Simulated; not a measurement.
# CeNi2Ge2, r2SCAN +U: a self-consistent calculation at fixed positions

Program: an electronic-structure code (development build), plane waves with its own PAW datasets. The cell is a known structure type with other elements put in, at an estimated volume. It was generated, and needn't be a real material.

## Input

Lengths are in Å, energies in eV and positions fractional. Keys for the starting density, mixing and convergence are left out.

```yaml
crystal:
  lattice:
    - [0.0, 4.11608359, 0.0]
    - [4.11608359, 0.0, 0.0]
    - [2.0580423, 2.0580423, -5.13066813]
  atoms:
    - { symbol: Ce, position: [0.0, 0.0, 0.0], spin: 1.0 }
    - { symbol: Ni, position: [0.75, 0.25, 0.5], spin: 2.0 }
    - { symbol: Ni, position: [0.25, 0.75, 0.5], spin: 2.0 }
    - { symbol: Ge, position: [0.375, 0.375, 0.25] }
    - { symbol: Ge, position: [0.625, 0.625, 0.75] }
kpoints:
  mp_grid: { grid: [5, 5, 4], shift: [0.5, 0.5, 0.0] }
magnetization:
  spin_polarized: true
scf:
  occupations: { method: methfessel_paxton, width: 0.0117 }
hamiltonian:
  pseudopotentials: { kind: paw }
  xc: r2scan
  hubbard:
    projectors: all-electron-ortho-atomic
    sites:
      - { species: Ce, l: f, u_eff: 3.93 }
      - { species: Ni, l: d, u_eff: 1.86 }
basis:
  ecutwfc: 500
```

## Result

- Free energy: -26887.3283 eV per cell, -5377.4657 eV per atom (its zero depends on the PAW datasets)
- Energy extrapolated to zero smearing: -26887.3283 eV per cell
- Valence electrons: 76
- k-points at the start of the run: 51 (the crystal's symmetry wasn't imposed)
- Spin: collinear
- Total spin moment of the cell: about 2.4 μB

Electrons near each atom are the smooth valence density's integral over a sphere (radii in Å: Ce 1.40, Ni 1.38, Ge 1.40). The spheres may overlap, only waves up to 11 Å⁻¹ are summed, and the values aren't ionic charges. The spin moments are the program's own, from other spheres that don't overlap.

| Atom | Electrons | Spin moment, μB |
|---|---|---|
| Ce 1 | 9.38 | 1.03 |
| Ni 2 | 17.72 | 0.68 |
| Ni 3 | 17.72 | 0.68 |
| Ge 4 | 13.23 | 0.02 |
| Ge 5 | 13.23 | 0.02 |

Long-wave Fourier components of the smooth valence density, as its integral over the cell times exp(-iG·r), in electrons:

| h k l | d, Å | Re | Im |
|---|---|---|---|
| 0 0 1 | 5.131 | -24.1 | 0.00 |
| 0 1 1 | 3.820 | -9.09 | 0.00 |
| 1 0 1 | 3.820 | -9.09 | 0.00 |
| 0 1 0 | 3.820 | -9.10 | 0.00 |
| 1 0 0 | 3.820 | -9.09 | 0.00 |
| 1 -1 0 | 2.910 | -3.65 | 0.00 |
| 1 1 1 | 2.910 | -3.64 | 0.00 |
| 0 1 2 | 2.631 | 16.2 | 0.00 |
| 1 0 2 | 2.631 | 16.2 | 0.00 |
| 0 1 -1 | 2.631 | 16.2 | 0.00 |
| 1 0 -1 | 2.631 | 16.2 | 0.00 |
| 0 0 2 | 2.565 | 10.6 | 0.00 |
| 1 1 2 | 2.531 | 28.1 | 0.00 |
| 1 -1 1 | 2.531 | 28.1 | 0.00 |

This state isn't known to be the ground state. An open f shell has many self-consistent states, and a run often ends in a higher one.
